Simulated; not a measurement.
# BeTi, PBE: a self-consistent calculation at fixed positions

Program: an electronic-structure code (development build), plane waves with its own PAW datasets. The cell is a known structure type with other elements put in, then strained and with its atoms displaced. It was generated, and needn't be a real material.

## Input

Lengths are in Å, energies in eV and positions fractional. Keys for the starting density, mixing and convergence are left out.

```yaml
crystal:
  lattice:
    - [0.003468, 2.300471, 2.298435]
    - [2.304718, 0.001679, 2.300224]
    - [2.303805, 2.301346, 0.002593]
  atoms:
    - { symbol: Be, position: [0.004812, 0.014544, 0.984003] }
    - { symbol: Ti, position: [0.502716, 0.506069, 0.460837] }
kpoints:
  mp_grid: { grid: [7, 7, 7], shift: [0.0, 0.0, 0.0] }
magnetization:
  spin_polarized: false
scf:
  occupations: { method: fermi_dirac }
  lower_state_search: "off"
hamiltonian:
  pseudopotentials: { kind: paw }
  xc: pbe
basis:
  ecutwfc: 420
```

## Result

- Free energy: -2591.3678 eV per cell, -1295.6839 eV per atom (its zero depends on the PAW datasets)
- Energy extrapolated to zero smearing: -2591.3323 eV per cell
- Valence electrons: 14
- k-points at the start of the run: 172
- Spin: not polarised

Electrons near each atom are the smooth valence density's integral over a sphere (radii in Å: Be 1.31, Ti 1.40). The spheres may overlap, only waves up to 11 Å⁻¹ are summed, and the values aren't ionic charges.

| Atom | Electrons |
|---|---|
| Be 1 | 2.41 |
| Ti 2 | 11.15 |

Long-wave Fourier components of the smooth valence density, as its integral over the cell times exp(-iG·r), in electrons:

| h k l | d, Å | Re | Im |
|---|---|---|---|
| 1 1 1 | 2.659 | -6.02 | -1.26 |
| 0 1 0 | 2.656 | -6.13 | 0.21 |
| 0 0 1 | 2.655 | -5.93 | -1.56 |
| 1 0 0 | 2.654 | -6.12 | 0.10 |
| 0 1 1 | 2.303 | 5.71 | 1.14 |
| 1 0 1 | 2.300 | 5.68 | 1.27 |
| 1 1 0 | 2.298 | 5.80 | -0.34 |
| 1 1 2 | 1.628 | 3.18 | 1.51 |
| 1 2 1 | 1.628 | 3.47 | 0.55 |
| 1 -1 0 | 1.626 | 3.50 | 0.07 |
| 2 1 1 | 1.626 | 3.45 | 0.62 |
| 0 1 -1 | 1.625 | 3.36 | -0.99 |
| 1 0 -1 | 1.625 | 3.38 | -0.92 |
| 1 2 2 | 1.389 | -2.41 | -0.99 |

This state isn't known to be the ground state.
